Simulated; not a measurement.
# Co2Si2O6, r2SCAN: a self-consistent calculation at fixed positions

Program: an electronic-structure code (development build), plane waves with its own PAW datasets. The cell is a known structure type with other elements put in, at an estimated volume. It was generated, and needn't be a real material.

## Input

Lengths are in Å, energies in eV and positions fractional. Keys for the starting density, mixing and convergence are left out.

```yaml
crystal:
  lattice:
    - [4.70488636, 0.0, 0.0]
    - [-2.35244369, 4.07455798, 0.0]
    - [-2.35244369, 1.35818599, 4.82912341]
  atoms:
    - { symbol: Co, position: [0.0, 0.0, 0.0] }
    - { symbol: Co, position: [0.5, 0.5, 0.5] }
    - { symbol: Si, position: [0.25, 0.75, 0.75] }
    - { symbol: Si, position: [0.75, 0.25, 0.25] }
    - { symbol: O, position: [0.94096, 0.75, 0.75] }
    - { symbol: O, position: [0.25, 0.44096, 0.75] }
    - { symbol: O, position: [0.55904, 0.05904, 0.75] }
    - { symbol: O, position: [0.05904, 0.25, 0.25] }
    - { symbol: O, position: [0.75, 0.55904, 0.25] }
    - { symbol: O, position: [0.44096, 0.94096, 0.25] }
kpoints:
  mp_grid: { grid: [5, 5, 4], shift: [0.5, 0.5, 0.5] }
magnetization:
  spin_polarized: false
scf:
  occupations: { method: fermi_dirac }
  lower_state_search: "off"
hamiltonian:
  pseudopotentials: { kind: paw }
  xc: r2scan
basis:
  ecutwfc: 500
```

## Result

- Free energy: -14950.9335 eV per cell, -1495.0934 eV per atom (its zero depends on the PAW datasets)
- Energy extrapolated to zero smearing: -14950.8014 eV per cell
- Valence electrons: 78
- k-points at the start of the run: 30
- Spin: not polarised

Electrons near each atom are the smooth valence density's integral over a sphere (radii in Å: Co 1.39, Si 1.40, O 0.95). The spheres may overlap, only waves up to 11 Å⁻¹ are summed, and the values aren't ionic charges.

| Atom | Electrons |
|---|---|
| Co 1 | 16.99 |
| Co 2 | 16.99 |
| Si 3 | 8.87 |
| Si 4 | 8.87 |
| O 5 | 6.02 |
| O 6 | 6.02 |
| O 7 | 6.02 |
| O 8 | 6.02 |
| O 9 | 6.02 |
| O 10 | 6.02 |

Long-wave Fourier components of the smooth valence density, as the integral over the cell of the density times exp(-iG·r), in electrons:

| h k l | d, Å | Re | Im |
|---|---|---|---|
| 1 -1 0 | 3.551 | 21.5 | 0.00 |
| 0 1 1 | 3.551 | 21.5 | 0.00 |
| 1 0 -1 | 3.551 | 21.5 | 0.00 |
| 1 0 1 | 2.707 | 27.6 | 0.00 |
| 1 -1 -2 | 2.707 | 27.6 | 0.00 |
| 0 1 -1 | 2.707 | 27.6 | 0.00 |
| 0 0 2 | 2.415 | -2.09 | 0.00 |
| 2 -1 -1 | 2.352 | 11.4 | 0.00 |
| 1 -2 -1 | 2.352 | 11.4 | 0.00 |
| 1 1 0 | 2.352 | 11.4 | 0.00 |
| 1 1 -1 | 2.115 | 16.9 | 0.00 |
| 2 -1 0 | 2.115 | 16.9 | 0.00 |
| 2 -1 -2 | 2.115 | -16.9 | 0.00 |
| 1 1 1 | 2.115 | -16.9 | 0.00 |

This state isn't known to be the ground state. Spin polarisation was switched off, and a magnetic state may lie much lower.
